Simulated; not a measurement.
# S3In2, HSE06: a self-consistent calculation at fixed positions

Program: an electronic-structure code (development build), plane waves with its own PAW datasets. The cell is a known structure type with other elements put in, at an estimated volume. It was generated, and needn't be a real material.

## Input

Lengths are in Å, energies in eV and positions fractional. Keys for the starting density, mixing and convergence are left out.

```yaml
crystal:
  lattice:
    - [1.975822, 3.422221, 0.0]
    - [-1.975822, 3.422221, 0.0]
    - [-1.975822, 1.140737, 9.565251]
  atoms:
    - { symbol: S, position: [0.401, 0.198, 0.203] }
    - { symbol: S, position: [0.599, 0.802, 0.797] }
    - { symbol: In, position: [0.222, 0.556, 0.666] }
    - { symbol: In, position: [0.778, 0.444, 0.334] }
    - { symbol: S, position: [0.0, 0.0, 0.0] }
kpoints:
  mp_grid: { grid: [4, 4, 1], shift: [0, 0, 0] }
magnetization:
  spin_polarized: false
scf:
  occupations: { method: fermi_dirac, width: 0.0156 }
hamiltonian:
  pseudopotentials: { kind: paw }
  xc: hse06
basis:
  ecutwfc: 420
```

## Result

The hybrid ran on the mesh above. Its free energy and density were then corrected to a 5×5×2 mesh, by adding the change that a PBE run showed between the two meshes.

- Free energy: -13909.0110 eV per cell, -2781.8022 eV per atom (its zero depends on the PAW datasets)
- Valence electrons: 44
- k-points at the start of the run: 7
- Spin: not polarised

Electrons near each atom are the smooth valence density's integral over a sphere (radii in Å: S 1.32, In 1.40). The spheres may overlap, only waves up to 11 Å⁻¹ are summed, and the values aren't ionic charges.

| Atom | Electrons |
|---|---|
| S 1 | 5.17 |
| S 2 | 5.17 |
| In 3 | 11.32 |
| In 4 | 11.32 |
| S 5 | 4.88 |

Long-wave Fourier components of the smooth valence density, as the integral over the cell of the density times exp(-iG·r), in electrons:

| h k l | d, Å | Re | Im |
|---|---|---|---|
| 0 0 1 | 9.565 | -3.38 | 0.00 |
| 0 0 2 | 4.783 | -12.6 | 0.00 |
| 0 1 1 | 3.398 | 0.77 | 0.00 |
| 1 1 0 | 3.398 | 0.79 | 0.00 |
| 1 0 0 | 3.398 | 0.79 | 0.00 |
| 0 1 0 | 3.329 | -10.4 | 0.00 |
| 1 1 1 | 3.329 | -10.4 | 0.00 |
| 1 0 -1 | 3.329 | -10.4 | 0.00 |
| 0 0 3 | 3.188 | 14.6 | 0.00 |
| 0 1 2 | 3.089 | 10.1 | 0.00 |
| 1 1 -1 | 3.089 | 10.1 | 0.00 |
| 1 0 1 | 3.089 | 10.1 | 0.00 |
| 0 1 -1 | 2.939 | 18.8 | 0.00 |
| 1 0 -2 | 2.939 | 18.8 | 0.00 |

This state isn't known to be the ground state.
